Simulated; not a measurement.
# Cu2Al2O4, r2SCAN: a self-consistent calculation at fixed positions

Program: an electronic-structure code (development build), plane waves with its own PAW datasets. The cell matches entry 1531583 of the Crystallography Open Database, at 0.970 times its volume per atom.

## Input

Lengths are in Å, energies in eV and positions fractional. Keys for the starting density, mixing and convergence are left out.

```yaml
crystal:
  lattice:
    - [2.79054164, 0.0, 0.0]
    - [-1.39527082, 2.4166843, 0.0]
    - [0.0, 0.0, 11.15889989]
  atoms:
    - { symbol: Cu, position: [0.3333, 0.6667, 0.25] }
    - { symbol: Cu, position: [0.6666, 0.3333, 0.75] }
    - { symbol: Al, position: [0.0, 0.0, 0.0] }
    - { symbol: Al, position: [0.0, 0.0, 0.5] }
    - { symbol: O, position: [0.3333, 0.6667, 0.0843] }
    - { symbol: O, position: [0.6666, 0.3333, 0.5843] }
    - { symbol: O, position: [0.3333, 0.6667, 0.4157] }
    - { symbol: O, position: [0.6667, 0.3334, 0.9157] }
kpoints:
  mp_grid: { grid: [7, 7, 2], shift: [0.0, 0.0, 0.0] }
magnetization:
  spin_polarized: false
scf:
  occupations: { method: fermi_dirac }
  lower_state_search: "off"
hamiltonian:
  pseudopotentials: { kind: paw }
  xc: r2scan
basis:
  ecutwfc: 500
```

## Result

- Free energy: -16625.3884 eV per cell, -2078.1736 eV per atom (its zero depends on the PAW datasets)
- Energy extrapolated to zero smearing: -16625.3884 eV per cell
- Valence electrons: 68
- k-points at the start of the run: 50
- Spin: not polarised

Electrons near each atom are the smooth valence density's integral over a sphere (radii in Å: Cu 1.40, Al 1.40, O 0.95). The spheres may overlap, only waves up to 11 Å⁻¹ are summed, and the values aren't ionic charges.

| Atom | Electrons |
|---|---|
| Cu 1 | 19.04 |
| Cu 2 | 19.04 |
| Al 3 | 4.49 |
| Al 4 | 4.49 |
| O 5 | 5.95 |
| O 6 | 5.95 |
| O 7 | 5.95 |
| O 8 | 5.95 |

Long-wave Fourier components of the smooth valence density, as its integral over the cell times exp(-iG·r), in electrons:

| h k l | d, Å | Re | Im |
|---|---|---|---|
| 0 0 2 | 5.579 | -20.3 | 0.00 |
| 0 0 4 | 2.790 | 20.0 | 0.00 |
| 0 1 0 | 2.417 | -20.5 | 0.00 |
| 1 0 0 | 2.417 | -20.5 | -0.01 |
| 1 -1 0 | 2.417 | -20.5 | -0.01 |
| 0 1 1 | 2.362 | 28.7 | 0.00 |
| 0 1 -1 | 2.362 | -28.7 | 0.00 |
| 1 0 1 | 2.362 | -28.7 | -0.01 |
| 1 0 -1 | 2.362 | 28.7 | 0.01 |
| 1 -1 1 | 2.362 | 28.7 | 0.01 |
| 1 -1 -1 | 2.362 | -28.7 | -0.01 |
| 0 1 2 | 2.218 | 8.84 | 0.00 |
| 0 1 -2 | 2.218 | 8.84 | 0.00 |
| 1 0 2 | 2.218 | 8.85 | 0.00 |

This state isn't known to be the ground state.
